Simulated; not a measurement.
# Cs2MnF6CaH, a composed functional +U: a self-consistent calculation at fixed positions

Program: an electronic-structure code (development build), plane waves with its own PAW datasets. The cell is a crystal's, with a point defect. It was generated, and needn't be a real material.

## Input

Lengths are in Å, energies in eV and positions fractional. Keys for the starting density, mixing and convergence are left out.

```yaml
crystal:
  lattice:
    - [-0.023424, 4.514836, 4.507797]
    - [4.534089, 0.025014, 4.45936]
    - [4.551118, 4.483429, 0.007984]
  atoms:
    - { symbol: Cs, position: [0.247647, 0.247688, 0.251612] }
    - { symbol: Cs, position: [0.746974, 0.752632, 0.747431] }
    - { symbol: Mn, position: [0.998637, 0.000853, 0.997552] }
    - { symbol: F, position: [0.770611, 0.228814, 0.219682] }
    - { symbol: F, position: [0.223188, 0.782337, 0.220076] }
    - { symbol: F, position: [0.220165, 0.776287, 0.778081] }
    - { symbol: F, position: [0.783306, 0.220204, 0.776905] }
    - { symbol: F, position: [0.223241, 0.224671, 0.774771] }
    - { symbol: F, position: [0.774534, 0.778514, 0.221219] }
    - { symbol: Ca, position: [0.502783, 0.4996, 0.495567] }
    - { symbol: H, position: [0.064186, 0.237376, 0.737231] }
kpoints:
  mp_grid: { grid: [4, 4, 4], shift: [0.0, 0.5, 0.5] }
magnetization:
  spin_polarized: false
scf:
  occupations: { method: fermi_dirac }
  lower_state_search: "off"
hamiltonian:
  pseudopotentials: { kind: paw }
  xc: { exchange: r2scan, correlation: pbe }
  hubbard:
    projectors: all-electron-ortho-atomic
    sites: [{ species: Mn, l: d, u_eff: 6.04 }]
total_charge: 1
basis:
  ecutwfc: 500
```

## Result

- Free energy: -21984.1008 eV per cell, -1998.5546 eV per atom (its zero depends on the PAW datasets)
- Energy extrapolated to zero smearing: -21984.0317 eV per cell
- Valence electrons: 85
- k-points at the start of the run: 32
- Spin: not polarised

Electrons near each atom are the smooth valence density's integral over a sphere (radii in Å: Cs 1.40, Mn 1.40, F 0.96, Ca 1.40, H 0.66). The spheres may overlap, only waves up to 11 Å⁻¹ are summed, and the values aren't ionic charges.

| Atom | Electrons |
|---|---|
| Cs 1 | 6.67 |
| Cs 2 | 6.67 |
| Mn 3 | 14.85 |
| F 4 | 6.73 |
| F 5 | 6.74 |
| F 6 | 6.73 |
| F 7 | 6.75 |
| F 8 | 6.80 |
| F 9 | 6.74 |
| Ca 10 | 8.21 |
| H 11 | 0.77 |

Eigenvalues of the Hubbard occupation matrices (for one spin):

- Mn 3 3d: 0.09 0.10 0.55 0.95 1.00

Long-wave Fourier components of the smooth valence density, as its integral over the cell times exp(-iG·r), in electrons:

| h k l | d, Å | Re | Im |
|---|---|---|---|
| 1 0 0 | 5.244 | 12.5 | 0.15 |
| 1 1 1 | 5.208 | 12.6 | 0.14 |
| 0 0 1 | 5.194 | 12.0 | 0.49 |
| 0 1 0 | 5.168 | 12.2 | -0.58 |
| 0 1 1 | 4.554 | 22.8 | 0.59 |
| 1 0 1 | 4.486 | 22.7 | 1.64 |
| 1 1 0 | 4.479 | 22.3 | -1.02 |
| 1 0 -1 | 3.208 | 12.9 | -1.22 |
| 1 -1 0 | 3.198 | 13.3 | 0.44 |
| 1 1 2 | 3.194 | 13.2 | 1.33 |
| 2 1 1 | 3.190 | 13.6 | 1.01 |
| 1 2 1 | 3.179 | 12.9 | -0.49 |
| 0 1 -1 | 3.150 | 12.5 | -0.25 |
| 1 -1 -1 | 2.749 | 3.83 | -0.15 |

This state isn't known to be the ground state.
